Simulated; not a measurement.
# O2Rb2Ga, a composed functional: a self-consistent calculation at fixed positions

Program: an electronic-structure code (development build), plane waves with its own PAW datasets. The cell is a known structure type with other elements put in, then strained and with its atoms displaced. It was generated, and needn't be a real material.

## Input

Lengths are in Å, energies in eV and positions fractional. Keys for the starting density, mixing and convergence are left out.

```yaml
crystal:
  lattice:
    - [-0.142485, 3.88501, 0.029715]
    - [4.178568, -0.142485, 0.038224]
    - [1.952376, 1.820214, -6.7858]
  atoms:
    - { symbol: O, position: [0.126645, 0.114918, 0.714929] }
    - { symbol: O, position: [0.813521, 0.832565, 0.27435] }
    - { symbol: Rb, position: [0.351511, 0.338662, 0.323952] }
    - { symbol: Rb, position: [0.665235, 0.680745, 0.678433] }
    - { symbol: Ga, position: [0.001093, 0.041684, 0.993188] }
kpoints:
  mp_grid: { grid: [3, 3, 2], shift: [0, 0, 0] }
magnetization:
  spin_polarized: false
scf:
  occupations: { method: fermi_dirac }
hamiltonian:
  pseudopotentials: { kind: paw }
  xc: { preset: r2scan0, exx: 0.369 }
basis:
  ecutwfc: 500
```

## Result

The hybrid ran on the mesh above. Its free energy and density were then corrected to a 5×5×3 mesh, by adding the change that an r2SCAN run showed between the two meshes.

- Free energy: -11479.2975 eV per cell, -2295.8595 eV per atom (its zero depends on the PAW datasets)
- Valence electrons: 43
- k-points at the start of the run: 10
- Spin: not polarised

Electrons near each atom are the smooth valence density's integral over a sphere (radii in Å: O 0.95, Rb 1.40, Ga 1.40). The spheres may overlap, only waves up to 11 Å⁻¹ are summed, and the values aren't ionic charges.

| Atom | Electrons |
|---|---|
| O 1 | 5.62 |
| O 2 | 5.60 |
| Rb 3 | 7.53 |
| Rb 4 | 7.51 |
| Ga 5 | 12.08 |

Long-wave Fourier components of the smooth valence density, as its integral over the cell times exp(-iG·r), in electrons:

| h k l | d, Å | Re | Im |
|---|---|---|---|
| 0 0 1 | 6.818 | 2.93 | 0.46 |
| 0 1 0 | 4.010 | 11.1 | -1.30 |
| 0 1 1 | 3.966 | 10.2 | -0.51 |
| 1 0 0 | 3.746 | 9.73 | 1.28 |
| 1 0 1 | 3.714 | 11.8 | 2.28 |
| 0 0 2 | 3.409 | -5.93 | 0.26 |
| 0 1 -1 | 3.103 | 9.20 | -4.33 |
| 0 1 2 | 3.043 | 9.41 | -4.13 |
| 1 0 -1 | 2.974 | 8.84 | -2.09 |
| 1 -1 0 | 2.946 | 25.8 | 2.53 |
| 1 0 2 | 2.927 | 9.79 | -1.69 |
| 1 1 1 | 2.744 | 23.6 | 0.40 |
| 1 -1 1 | 2.706 | 3.66 | 2.47 |
| 1 -1 -1 | 2.703 | 3.38 | 1.77 |

This state isn't known to be the ground state.
